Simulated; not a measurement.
# BRh3Ho, PBE: a self-consistent calculation at fixed positions

Program: an electronic-structure code (development build), plane waves with its own PAW datasets. The cell is a slab in vacuum. It was generated, and needn't be a real material.

## Input

Lengths are in Å, energies in eV and positions fractional. Keys for the starting density, mixing and convergence are left out.

```yaml
crystal:
  lattice:
    - [4.122812, 0.0, 0.0]
    - [0.00013, -4.122984, 0.0]
    - [0.0, 0.0, 19.06163493]
  atoms:
    - { symbol: B, position: [0.49358, 0.479799, 0.55407813] }
    - { symbol: Rh, position: [0.502752, 0.004428, 0.55005201], spin: 1.0 }
    - { symbol: Rh, position: [0.01871, 0.528591, 0.55314832], spin: 1.0 }
    - { symbol: Rh, position: [0.482393, 0.466847, 0.44592188], spin: 1.0 }
    - { symbol: Ho, position: [0.977823, 0.042575, 0.46184809], spin: -4.0 }
kpoints:
  mp_grid: { grid: [5, 5, 1], shift: [0.0, 0.0, 0.0] }
magnetization:
  spin_polarized: true
scf:
  occupations: { method: fermi_dirac, width: 0.0263 }
hamiltonian:
  pseudopotentials: { kind: paw }
  xc: pbe
efield:
  axis: 3
  dipole_correction: true
basis:
  ecutwfc: 420
```

## Result

- Free energy: -30682.7417 eV per cell, -6136.5483 eV per atom (its zero depends on the PAW datasets)
- Energy extrapolated to zero smearing: -30682.7357 eV per cell
- Valence electrons: 75
- k-points at the start of the run: 13
- Spin: collinear
- Total spin moment of the cell: about -4.5 μB

Electrons near each atom are the smooth valence density's integral over a sphere (radii in Å: B 1.15, Rh 1.40, Ho 1.40). The spheres may overlap, only waves up to 11 Å⁻¹ are summed, and the values aren't ionic charges. The spin moments are the program's own, from other spheres that don't overlap.

| Atom | Electrons | Spin moment, μB |
|---|---|---|
| B 1 | 3.38 | 0.01 |
| Rh 2 | 16.55 | -0.17 |
| Rh 3 | 16.50 | -0.16 |
| Rh 4 | 16.35 | -0.16 |
| Ho 5 | 19.16 | -3.78 |

Long-wave Fourier components of the smooth valence density, as its integral over the cell times exp(-iG·r), in electrons:

| h k l | d, Å | Re | Im |
|---|---|---|---|
| 0 0 1 | 19.062 | -70.5 | 1.20 |
| 0 0 2 | 9.531 | 58.1 | -1.99 |
| 0 0 3 | 6.354 | -40.5 | 2.05 |
| 0 0 4 | 4.765 | 21.1 | -1.28 |
| 0 1 0 | 4.123 | 0.89 | -5.34 |
| 1 0 0 | 4.123 | 0.79 | -0.64 |
| 0 1 1 | 4.030 | -3.85 | 4.90 |
| 0 1 -1 | 4.030 | 1.08 | 5.29 |
| 1 0 1 | 4.030 | -0.65 | 0.68 |
| 1 0 -1 | 4.030 | -1.64 | 0.38 |
| 0 0 5 | 3.812 | -2.89 | -0.15 |
| 0 1 2 | 3.784 | 7.27 | -3.91 |
| 0 1 -2 | 3.784 | -1.86 | -4.92 |
| 1 0 2 | 3.784 | 1.15 | -0.25 |

This state isn't known to be the ground state. An open f shell has many self-consistent states, and a run often ends in a higher one.
